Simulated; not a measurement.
# F6SrNaNi2, PBE: a self-consistent calculation at fixed positions

Program: an electronic-structure code (development build), plane waves with its own PAW datasets. The cell is a crystal's, with a point defect. It was generated, and needn't be a real material.

## Input

Lengths are in Å, energies in eV and positions fractional. Keys for the starting density, mixing and convergence are left out.

```yaml
crystal:
  lattice:
    - [3.109944, -0.004199, -0.00209]
    - [1.561951, -5.182106, -0.008273]
    - [0.005111, -0.010638, -7.615279]
  atoms:
    - { symbol: F, position: [0.918825, 0.165308, 0.750751] }
    - { symbol: F, position: [0.078145, 0.857849, 0.249178] }
    - { symbol: F, position: [0.635959, 0.727534, 0.947598] }
    - { symbol: F, position: [0.381687, 0.242167, 0.446693] }
    - { symbol: F, position: [0.39071, 0.260305, 0.044972] }
    - { symbol: F, position: [0.599484, 0.768777, 0.549593] }
    - { symbol: Sr, position: [0.280641, 0.460239, 0.76106] }
    - { symbol: Na, position: [0.770132, 0.513887, 0.238498] }
    - { symbol: Ni, position: [0.015181, 0.996404, 0.003331] }
    - { symbol: Ni, position: [0.006746, 0.00573, 0.4917] }
kpoints:
  mp_grid: { grid: [6, 4, 3], shift: [0.0, 0.5, 0.5] }
magnetization:
  spin_polarized: false
scf:
  occupations: { method: fermi_dirac }
  lower_state_search: "off"
hamiltonian:
  pseudopotentials: { kind: paw }
  xc: pbe
basis:
  ecutwfc: 420
```

## Result

- Free energy: -21564.4533 eV per cell, -2156.4453 eV per atom (its zero depends on the PAW datasets)
- Energy extrapolated to zero smearing: -21564.2669 eV per cell
- Valence electrons: 97
- k-points at the start of the run: 36
- Spin: not polarised

Electrons near each atom are the smooth valence density's integral over a sphere (radii in Å: F 0.96, Sr 1.40, Na 1.40, Ni 1.38). The spheres may overlap, only waves up to 11 Å⁻¹ are summed, and the values aren't ionic charges.

| Atom | Electrons |
|---|---|
| F 1 | 6.80 |
| F 2 | 6.72 |
| F 3 | 6.72 |
| F 4 | 6.72 |
| F 5 | 6.73 |
| F 6 | 6.71 |
| Sr 7 | 8.26 |
| Na 8 | 8.26 |
| Ni 9 | 17.51 |
| Ni 10 | 17.74 |

Long-wave Fourier components of the smooth valence density, as its integral over the cell times exp(-iG·r), in electrons:

| h k l | d, Å | Re | Im |
|---|---|---|---|
| 0 0 1 | 7.615 | 1.37 | -1.01 |
| 0 1 0 | 5.180 | 24.5 | -1.92 |
| 0 1 1 | 4.289 | 1.67 | -0.08 |
| 0 1 -1 | 4.277 | -7.92 | 1.45 |
| 0 0 2 | 3.808 | 24.0 | 1.39 |
| 0 1 2 | 3.072 | 32.7 | 1.28 |
| 0 1 -2 | 3.064 | 31.2 | -0.03 |
| 1 1 0 | 2.981 | 20.7 | -4.39 |
| 1 0 0 | 2.976 | 20.2 | 0.42 |
| 1 1 1 | 2.778 | -0.31 | 0.21 |
| 1 1 -1 | 2.774 | 1.68 | 0.67 |
| 1 0 1 | 2.773 | 1.67 | -2.16 |
| 1 0 -1 | 2.772 | -0.53 | 3.10 |
| 0 2 0 | 2.590 | 11.4 | 0.84 |

This state isn't known to be the ground state.
